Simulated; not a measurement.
# S2Sr2, r2SCAN: a self-consistent calculation at fixed positions

Program: an electronic-structure code (development build), plane waves with its own PAW datasets. The cell is disordered. It was generated, and needn't be a real material.

## Input

Lengths are in Å, energies in eV and positions fractional. Keys for the starting density, mixing and convergence are left out.

```yaml
crystal:
  lattice:
    - [5.447922, -0.176074, 0.039154]
    - [0.070756, 5.118494, 0.952497]
    - [-0.303137, 0.497245, 4.431405]
  atoms:
    - { symbol: S, position: [0.291646, 0.489814, 0.085135] }
    - { symbol: S, position: [0.982391, 0.9274, 0.747859] }
    - { symbol: Sr, position: [0.804891, 0.386494, 0.168896] }
    - { symbol: Sr, position: [0.464131, 0.821326, 0.49457] }
kpoints:
  mp_grid: { grid: [4, 4, 4], shift: [0.0, 0.0, 0.0] }
magnetization:
  spin_polarized: false
scf:
  occupations: { method: fermi_dirac }
  lower_state_search: "off"
hamiltonian:
  pseudopotentials: { kind: paw }
  xc: r2scan
basis:
  ecutwfc: 500
```

## Result

- Free energy: -8928.2128 eV per cell, -2232.0532 eV per atom (its zero depends on the PAW datasets)
- Energy extrapolated to zero smearing: -8928.2127 eV per cell
- Valence electrons: 32
- k-points at the start of the run: 36
- Spin: not polarised

Electrons near each atom are the smooth valence density's integral over a sphere (radii in Å: S 1.32, Sr 1.40). The spheres may overlap, only waves up to 11 Å⁻¹ are summed, and the values aren't ionic charges.

| Atom | Electrons |
|---|---|
| S 1 | 5.40 |
| S 2 | 5.26 |
| Sr 3 | 8.07 |
| Sr 4 | 8.02 |

Long-wave Fourier components of the smooth valence density, as the integral over the cell of the density times exp(-iG·r), in electrons:

| h k l | d, Å | Re | Im |
|---|---|---|---|
| 1 0 0 | 5.440 | -1.08 | 1.06 |
| 0 1 0 | 4.983 | -2.74 | 3.44 |
| 0 0 1 | 4.269 | 0.29 | -3.76 |
| 0 1 1 | 3.837 | -13.2 | 1.83 |
| 1 1 0 | 3.678 | 4.60 | -5.23 |
| 1 -1 0 | 3.671 | -3.73 | 3.99 |
| 1 0 -1 | 3.465 | 2.98 | -1.51 |
| 1 0 1 | 3.262 | 7.17 | 3.09 |
| 1 -1 -1 | 3.219 | 1.48 | -8.98 |
| 1 1 1 | 3.058 | -1.82 | 5.13 |
| 0 1 -1 | 2.859 | -2.24 | -11.8 |
| 2 0 0 | 2.720 | 0.81 | 6.17 |
| 1 1 -1 | 2.576 | 5.09 | 3.37 |
| 0 2 0 | 2.492 | 0.97 | 8.00 |

This state isn't known to be the ground state.
